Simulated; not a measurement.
# Li3TbBi2, r2SCAN: a self-consistent calculation at fixed positions

Program: an electronic-structure code (development build), plane waves with its own PAW datasets. The cell is strained, with displaced atoms. It was generated, and needn't be a real material.

## Input

Lengths are in Å, energies in eV and positions fractional. Keys for the starting density, mixing and convergence are left out.

```yaml
crystal:
  lattice:
    - [4.660906, 0.011145, 0.000885]
    - [-2.320801, 4.037311, -0.002641]
    - [0.0014, -0.004019, 7.373054]
  atoms:
    - { symbol: Li, position: [0.373633, 0.711352, 0.628946] }
    - { symbol: Li, position: [0.657815, 0.307603, 0.345132] }
    - { symbol: Li, position: [0.990994, 0.0754, 0.502403] }
    - { symbol: Tb, position: [0.9109, 0.929902, 0.959673] }
    - { symbol: Bi, position: [0.271241, 0.700926, 0.248483] }
    - { symbol: Bi, position: [0.670321, 0.451349, 0.724206] }
kpoints:
  mp_grid: { grid: [5, 5, 3], shift: [0.5, 0.0, 0.5] }
magnetization:
  spin_polarized: false
scf:
  occupations: { method: methfessel_paxton, width: 0.1363 }
hamiltonian:
  pseudopotentials: { kind: paw }
  xc: r2scan
basis:
  ecutwfc: 500
```

## Result

- Free energy: -35391.6599 eV per cell, -5898.6100 eV per atom (its zero depends on the PAW datasets)
- Energy extrapolated to zero smearing: -35391.6660 eV per cell
- Valence electrons: 58
- k-points at the start of the run: 38
- Spin: not polarised

Electrons near each atom are the smooth valence density's integral over a sphere (radii in Å: Li 1.40, Tb 1.40, Bi 1.40). The spheres may overlap, only waves up to 11 Å⁻¹ are summed, and the values aren't ionic charges.

| Atom | Electrons |
|---|---|
| Li 1 | 2.95 |
| Li 2 | 2.84 |
| Li 3 | 2.54 |
| Tb 4 | 16.82 |
| Bi 5 | 13.04 |
| Bi 6 | 13.21 |

Long-wave Fourier components of the smooth valence density, as its integral over the cell times exp(-iG·r), in electrons:

| h k l | d, Å | Re | Im |
|---|---|---|---|
| 0 0 1 | 7.373 | 8.52 | 3.83 |
| 1 0 0 | 4.046 | 4.84 | 6.64 |
| 0 1 0 | 4.043 | 0.08 | 11.9 |
| 1 -1 0 | 4.030 | 5.89 | -2.94 |
| 0 0 2 | 3.687 | -6.15 | 2.95 |
| 1 0 -1 | 3.548 | 27.7 | 5.73 |
| 1 0 1 | 3.547 | -5.77 | 4.68 |
| 0 1 -1 | 3.546 | 4.36 | 9.36 |
| 0 1 1 | 3.543 | 19.0 | 3.73 |
| 1 -1 1 | 3.537 | 21.8 | 15.5 |
| 1 -1 -1 | 3.535 | 1.68 | -12.0 |
| 0 1 -2 | 2.725 | 18.3 | -7.59 |
| 1 0 -2 | 2.725 | 17.8 | -0.20 |
| 1 0 2 | 2.725 | 10.6 | 11.5 |

This state isn't known to be the ground state.
